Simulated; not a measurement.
# Sr2S2Cu2F2, PBE with spin-orbit coupling: a self-consistent calculation at fixed positions

Program: an electronic-structure code (development build), plane waves with its own PAW datasets. The cell matches entry 1528746 of the Crystallography Open Database, at 1.012 times its volume per atom.

## Input

Lengths are in Å, energies in eV and positions fractional. Keys for the starting density, mixing and convergence are left out.

```yaml
crystal:
  lattice:
    - [3.971225, 0.0, 0.0]
    - [0.0, 3.971225, 0.0]
    - [0.0, 0.0, 8.692326]
  atoms:
    - { symbol: Sr, position: [0.25, 0.25, 0.1677] }
    - { symbol: Sr, position: [0.75, 0.75, 0.8323] }
    - { symbol: S, position: [0.25, 0.25, 0.6648] }
    - { symbol: S, position: [0.75, 0.75, 0.3352] }
    - { symbol: Cu, position: [0.25, 0.75, 0.0], spin: 1, spin_axis: [0.0, 0.0, 1.0] }
    - { symbol: Cu, position: [0.75, 0.25, 0.0], spin: 1, spin_axis: [0.0, 0.0, 1.0] }
    - { symbol: F, position: [0.25, 0.75, 0.5] }
    - { symbol: F, position: [0.75, 0.25, 0.5] }
kpoints:
  mp_grid: { grid: [5, 5, 2], shift: [0.0, 0.0, 0.0] }
magnetization:
  noncollinear: true
  spin_orbit: true
scf:
  occupations: { method: fermi_dirac, width: 0.0248 }
hamiltonian:
  pseudopotentials: { kind: paw_fr }
  xc: pbe
basis:
  ecutwfc: 420
```

## Result

- Free energy: -23752.7992 eV per cell, -2969.0999 eV per atom (its zero depends on the PAW datasets)
- Energy extrapolated to zero smearing: -23752.7938 eV per cell
- Valence electrons: 84
- k-points at the start of the run: 12
- Spin: spinor wavefunctions
- Total spin moment of the cell: about (0.0, 0.0, 3.9) μB

Electrons near each atom are the smooth valence density's integral over a sphere (radii in Å: Sr 1.40, S 1.32, Cu 1.40, F 0.96). The spheres may overlap, only waves up to 11 Å⁻¹ are summed, and the values aren't ionic charges. The spin moments are the program's own, under a smooth weight round each atom that overlaps its neighbours', so an atom can show some of a neighbour's spin and they needn't add up to the total.

| Atom | Electrons | Spin moment (x, y, z), μB |
|---|---|---|
| Sr 1 | 8.43 | 0.00, 0.00, 0.07 |
| Sr 2 | 8.43 | 0.00, 0.00, 0.07 |
| S 3 | 4.92 | 0.00, 0.00, 0.84 |
| S 4 | 4.92 | 0.00, 0.00, 0.84 |
| Cu 5 | 18.79 | 0.00, 0.00, 0.13 |
| Cu 6 | 18.79 | 0.00, 0.00, 0.13 |
| F 7 | 6.54 | 0.00, 0.00, 0.48 |
| F 8 | 6.54 | 0.00, 0.00, 0.48 |

Long-wave Fourier components of the smooth valence density, as its integral over the cell times exp(-iG·r), in electrons:

| h k l | d, Å | Re | Im |
|---|---|---|---|
| 0 0 1 | 8.692 | 26.2 | 0.00 |
| 0 0 2 | 4.346 | 35.1 | 0.00 |
| 0 1 1 | 3.612 | -3.98 | 0.00 |
| 0 1 -1 | 3.612 | 3.98 | 0.00 |
| 1 0 1 | 3.612 | -3.98 | 0.00 |
| 1 0 -1 | 3.612 | 3.98 | 0.00 |
| 0 1 2 | 2.932 | -11.9 | 0.00 |
| 0 1 -2 | 2.932 | 11.9 | 0.00 |
| 1 0 2 | 2.932 | -11.9 | 0.00 |
| 1 0 -2 | 2.932 | 11.9 | 0.00 |
| 0 0 3 | 2.897 | 13.9 | 0.00 |
| 1 1 0 | 2.808 | 25.7 | 0.00 |
| 1 -1 0 | 2.808 | -25.7 | 0.00 |
| 1 1 1 | 2.672 | 15.3 | 0.00 |

This state isn't known to be the ground state.
